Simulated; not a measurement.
# CoS4SnCu2, r2SCAN: a self-consistent calculation at fixed positions

Program: an electronic-structure code (development build), plane waves with its own PAW datasets. The cell is a known structure type with other elements put in, then strained and with its atoms displaced. It was generated, and needn't be a real material.

## Input

Lengths are in Å, energies in eV and positions fractional. Keys for the starting density, mixing and convergence are left out.

```yaml
crystal:
  lattice:
    - [-0.147194, 5.354246, 0.026583]
    - [5.266388, -0.147194, -0.01624]
    - [2.575807, 2.576992, -5.195762]
  atoms:
    - { symbol: Co, position: [0.981236, 0.965715, 0.981211] }
    - { symbol: S, position: [0.45018, 0.363432, 0.703406] }
    - { symbol: S, position: [0.584233, 0.118314, 0.233267] }
    - { symbol: S, position: [0.916091, 0.889584, 0.642363] }
    - { symbol: S, position: [0.061609, 0.593817, 0.258838] }
    - { symbol: Sn, position: [0.395739, 0.452362, 0.078237] }
    - { symbol: Cu, position: [0.743197, 0.311978, 0.432061] }
    - { symbol: Cu, position: [0.294849, 0.792054, 0.468605] }
kpoints:
  mp_grid: { grid: [4, 4, 4], shift: [0.0, 0.0, 0.0] }
magnetization:
  spin_polarized: false
scf:
  occupations: { method: fermi_dirac }
  lower_state_search: "off"
hamiltonian:
  pseudopotentials: { kind: paw }
  xc: r2scan
basis:
  ecutwfc: 500
```

## Result

- Free energy: -28051.5185 eV per cell, -3506.4398 eV per atom (its zero depends on the PAW datasets)
- Energy extrapolated to zero smearing: -28051.3953 eV per cell
- Valence electrons: 93
- k-points at the start of the run: 36
- Spin: not polarised

Electrons near each atom are the smooth valence density's integral over a sphere (radii in Å: Co 1.39, S 1.32, Sn 1.40, Cu 1.40). The spheres may overlap, only waves up to 11 Å⁻¹ are summed, and the values aren't ionic charges.

| Atom | Electrons |
|---|---|
| Co 1 | 16.28 |
| S 2 | 5.66 |
| S 3 | 6.17 |
| S 4 | 5.41 |
| S 5 | 6.40 |
| Sn 6 | 12.73 |
| Cu 7 | 19.83 |
| Cu 8 | 19.31 |

Long-wave Fourier components of the smooth valence density, as the integral over the cell of the density times exp(-iG·r), in electrons:

| h k l | d, Å | Re | Im |
|---|---|---|---|
| 0 0 1 | 5.201 | -11.5 | -15.0 |
| 1 0 0 | 4.775 | 0.69 | -2.78 |
| 1 0 1 | 4.737 | 11.2 | 1.54 |
| 0 1 1 | 4.705 | 1.41 | 6.00 |
| 0 1 0 | 4.683 | 2.34 | -0.33 |
| 1 -1 0 | 3.858 | -8.01 | -8.51 |
| 1 1 1 | 3.651 | -10.3 | 16.7 |
| 1 -1 -1 | 3.116 | 44.0 | -8.99 |
| 1 -1 1 | 3.082 | 43.0 | 23.4 |
| 1 1 0 | 2.992 | 42.2 | 7.68 |
| 1 1 2 | 2.984 | 50.8 | 2.76 |
| 1 0 -1 | 2.922 | 9.36 | -7.42 |
| 0 1 2 | 2.903 | 10.8 | 11.7 |
| 1 0 2 | 2.896 | -2.95 | 1.47 |

This state isn't known to be the ground state. Spin polarisation was switched off, and a magnetic state may lie much lower.
